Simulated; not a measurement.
# Cu2CaS2, r2SCAN: a self-consistent calculation at fixed positions

Program: an electronic-structure code (development build), plane waves with its own PAW datasets. The cell is strained, with displaced atoms. It was generated, and needn't be a real material.

## Input

Lengths are in Å, energies in eV and positions fractional. Keys for the starting density, mixing and convergence are left out.

```yaml
crystal:
  lattice:
    - [2.04234, 3.418813, -0.042891]
    - [-1.895619, 3.334103, -0.015575]
    - [-0.045224, -0.055885, 6.568481]
  atoms:
    - { symbol: Cu, position: [0.386101, 0.334167, 0.368602] }
    - { symbol: Cu, position: [0.65617, 0.66789, 0.632533] }
    - { symbol: Ca, position: [0.007518, 0.953448, 0.977579] }
    - { symbol: S, position: [0.322159, 0.346397, 0.726756] }
    - { symbol: S, position: [0.674368, 0.651781, 0.266032] }
kpoints:
  mp_grid: { grid: [5, 5, 3], shift: [0.0, 0.0, 0.0] }
magnetization:
  spin_polarized: false
scf:
  occupations: { method: gaussian, width: 0.1479 }
  lower_state_search: "off"
hamiltonian:
  pseudopotentials: { kind: paw }
  xc: r2scan
basis:
  ecutwfc: 500
```

## Result

- Free energy: -16901.0010 eV per cell, -3380.2002 eV per atom (its zero depends on the PAW datasets)
- Energy extrapolated to zero smearing: -16901.0010 eV per cell
- Valence electrons: 60
- k-points at the start of the run: 38
- Spin: not polarised

Electrons near each atom are the smooth valence density's integral over a sphere (radii in Å: Cu 1.40, Ca 1.40, S 1.32). The spheres may overlap, only waves up to 11 Å⁻¹ are summed, and the values aren't ionic charges.

| Atom | Electrons |
|---|---|
| Cu 1 | 18.79 |
| Cu 2 | 18.75 |
| Ca 3 | 8.49 |
| S 4 | 5.58 |
| S 5 | 5.55 |

Long-wave Fourier components of the smooth valence density, as its integral over the cell times exp(-iG·r), in electrons:

| h k l | d, Å | Re | Im |
|---|---|---|---|
| 0 0 1 | 6.567 | -16.9 | 1.22 |
| 1 0 0 | 3.465 | -17.0 | 2.38 |
| 1 1 0 | 3.374 | -6.74 | 2.81 |
| 0 1 0 | 3.337 | -13.0 | 1.86 |
| 0 0 2 | 3.284 | -2.88 | 1.46 |
| 1 0 -1 | 3.090 | 30.2 | -4.84 |
| 1 0 1 | 3.039 | 7.61 | 1.12 |
| 1 1 -1 | 3.022 | -3.45 | 2.49 |
| 1 1 1 | 2.981 | 27.2 | -1.87 |
| 0 1 1 | 2.979 | 0.81 | 2.55 |
| 0 1 -1 | 2.972 | 29.9 | 0.84 |
| 1 0 -2 | 2.408 | -11.4 | 0.72 |
| 1 1 -2 | 2.373 | 30.2 | -3.53 |
| 1 0 2 | 2.360 | 25.6 | -1.81 |

This state isn't known to be the ground state.
